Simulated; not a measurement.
# GeTaO3, r2SCAN: a self-consistent calculation at fixed positions

Program: an electronic-structure code (development build), plane waves with its own PAW datasets. The cell is a known structure type with other elements put in, at an estimated volume. It was generated, and needn't be a real material.

## Input

Lengths are in Å, energies in eV and positions fractional. Keys for the starting density, mixing and convergence are left out.

```yaml
crystal:
  lattice:
    - [3.664072, 0.0, 0.0]
    - [0.0, 3.664072, 0.0]
    - [0.0, 0.0, 3.664072]
  atoms:
    - { symbol: Ge, position: [0.0, 0.0, 0.0] }
    - { symbol: Ta, position: [0.5, 0.5, 0.5] }
    - { symbol: O, position: [0.0, 0.5, 0.5] }
    - { symbol: O, position: [0.5, 0.0, 0.5] }
    - { symbol: O, position: [0.5, 0.5, 0.0] }
kpoints:
  mp_grid: { grid: [5, 5, 5], shift: [0.0, 0.0, 0.0] }
magnetization:
  spin_polarized: false
scf:
  occupations: { method: fermi_dirac }
  lower_state_search: "off"
hamiltonian:
  pseudopotentials: { kind: paw }
  xc: r2scan
basis:
  ecutwfc: 500
```

## Result

- Free energy: -15951.1934 eV per cell, -3190.2387 eV per atom (its zero depends on the PAW datasets)
- Energy extrapolated to zero smearing: -15951.1718 eV per cell
- Valence electrons: 45
- k-points at the start of the run: 10
- Spin: not polarised

Electrons near each atom are the smooth valence density's integral over a sphere (radii in Å: Ge 1.40, Ta 1.40, O 0.95). The spheres may overlap, only waves up to 11 Å⁻¹ are summed, and the values aren't ionic charges.

| Atom | Electrons |
|---|---|
| Ge 1 | 12.65 |
| Ta 2 | 13.68 |
| O 3 | 6.04 |
| O 4 | 6.04 |
| O 5 | 6.04 |

Long-wave Fourier components of the smooth valence density, as its integral over the cell times exp(-iG·r), in electrons:

| h k l | d, Å | Re | Im |
|---|---|---|---|
| 0 0 1 | 3.664 | -2.32 | 0.00 |
| 0 1 0 | 3.664 | -2.32 | 0.00 |
| 1 0 0 | 3.664 | -2.32 | 0.00 |
| 0 1 1 | 2.591 | 10.2 | 0.00 |
| 0 1 -1 | 2.591 | 10.2 | 0.00 |
| 1 0 1 | 2.591 | 10.2 | 0.00 |
| 1 0 -1 | 2.591 | 10.2 | 0.00 |
| 1 1 0 | 2.591 | 10.2 | 0.00 |
| 1 -1 0 | 2.591 | 10.2 | 0.00 |
| 1 1 1 | 2.115 | 13.7 | 0.00 |
| 1 1 -1 | 2.115 | 13.7 | 0.00 |
| 1 -1 1 | 2.115 | 13.7 | 0.00 |
| 1 -1 -1 | 2.115 | 13.7 | 0.00 |
| 0 0 2 | 1.832 | 18.0 | 0.00 |

This state isn't known to be the ground state.
